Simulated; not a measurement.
# Si4Ir4Lu2, a composed functional: a self-consistent calculation at fixed positions

Program: an electronic-structure code (development build), plane waves with its own PAW datasets. The cell is a known structure type with other elements put in, at an estimated volume. It was generated, and needn't be a real material.

## Input

Lengths are in Å, energies in eV and positions fractional. Keys for the starting density, mixing and convergence are left out.

```yaml
crystal:
  lattice:
    - [0.0, 4.970698, 3.124439]
    - [0.0, -4.970698, 3.124439]
    - [5.772976, 0.0, -3.124439]
  atoms:
    - { symbol: Si, position: [0.694, 0.806, 0.25] }
    - { symbol: Si, position: [0.056, 0.444, 0.25] }
    - { symbol: Si, position: [0.306, 0.194, 0.75] }
    - { symbol: Si, position: [0.944, 0.556, 0.75] }
    - { symbol: Ir, position: [0.74713, 0.49713, 0.99426] }
    - { symbol: Ir, position: [0.00287, 0.75287, 0.50574] }
    - { symbol: Ir, position: [0.25287, 0.50287, 0.00574] }
    - { symbol: Ir, position: [0.99713, 0.24713, 0.49426] }
    - { symbol: Lu, position: [0.375, 0.125, 0.25] }
    - { symbol: Lu, position: [0.625, 0.875, 0.75] }
kpoints:
  mp_grid: { grid: [2, 2, 2], shift: [0, 0, 0] }
magnetization:
  spin_polarized: false
scf:
  occupations: { method: fermi_dirac }
hamiltonian:
  pseudopotentials: { kind: paw }
  xc:
    exchange: hjs_pbesol
    correlation: pbesol
    exx: { coeff: 0.157, omega: 0.293 }
basis:
  ecutwfc: 420
```

## Result

The hybrid ran on the mesh above. Its free energy and density were then corrected to a 4×4×3 mesh, by adding the change that a PBEsol run showed between the two meshes.

- Free energy: -79055.7312 eV per cell, -7905.5731 eV per atom (its zero depends on the PAW datasets)
- Valence electrons: 134
- k-points at the start of the run: 5
- Spin: not polarised

Electrons near each atom are the smooth valence density's integral over a sphere (radii in Å: Si 1.40, Ir 1.40, Lu 1.40). The spheres may overlap, only waves up to 11 Å⁻¹ are summed, and the values aren't ionic charges.

| Atom | Electrons |
|---|---|
| Si 1 | 4.43 |
| Si 2 | 4.43 |
| Si 3 | 4.43 |
| Si 4 | 4.43 |
| Ir 5 | 16.52 |
| Ir 6 | 16.52 |
| Ir 7 | 16.52 |
| Ir 8 | 16.52 |
| Lu 9 | 22.65 |
| Lu 10 | 22.65 |

Long-wave Fourier components of the smooth valence density, as its integral over the cell times exp(-iG·r), in electrons:

| h k l | d, Å | Re | Im |
|---|---|---|---|
| 0 1 0 | 4.810 | -0.06 | 0.00 |
| 0 1 -1 | 4.810 | -0.06 | 0.00 |
| 1 0 0 | 4.810 | 0.06 | 0.00 |
| 1 0 -1 | 4.810 | -0.06 | 0.00 |
| 1 -1 1 | 3.767 | -31.9 | 0.00 |
| 1 -1 -1 | 3.767 | 31.9 | 0.00 |
| 0 1 1 | 3.112 | -45.2 | 0.00 |
| 0 1 -2 | 3.112 | -45.1 | 0.00 |
| 1 0 1 | 3.112 | -45.2 | 0.00 |
| 1 0 -2 | 3.112 | 45.1 | 0.00 |
| 0 0 2 | 2.886 | 0.79 | 0.00 |
| 1 -2 0 | 2.838 | 7.12 | 0.00 |
| 1 -2 1 | 2.838 | -7.12 | 0.00 |
| 2 -1 0 | 2.838 | -7.12 | 0.00 |

This state isn't known to be the ground state.
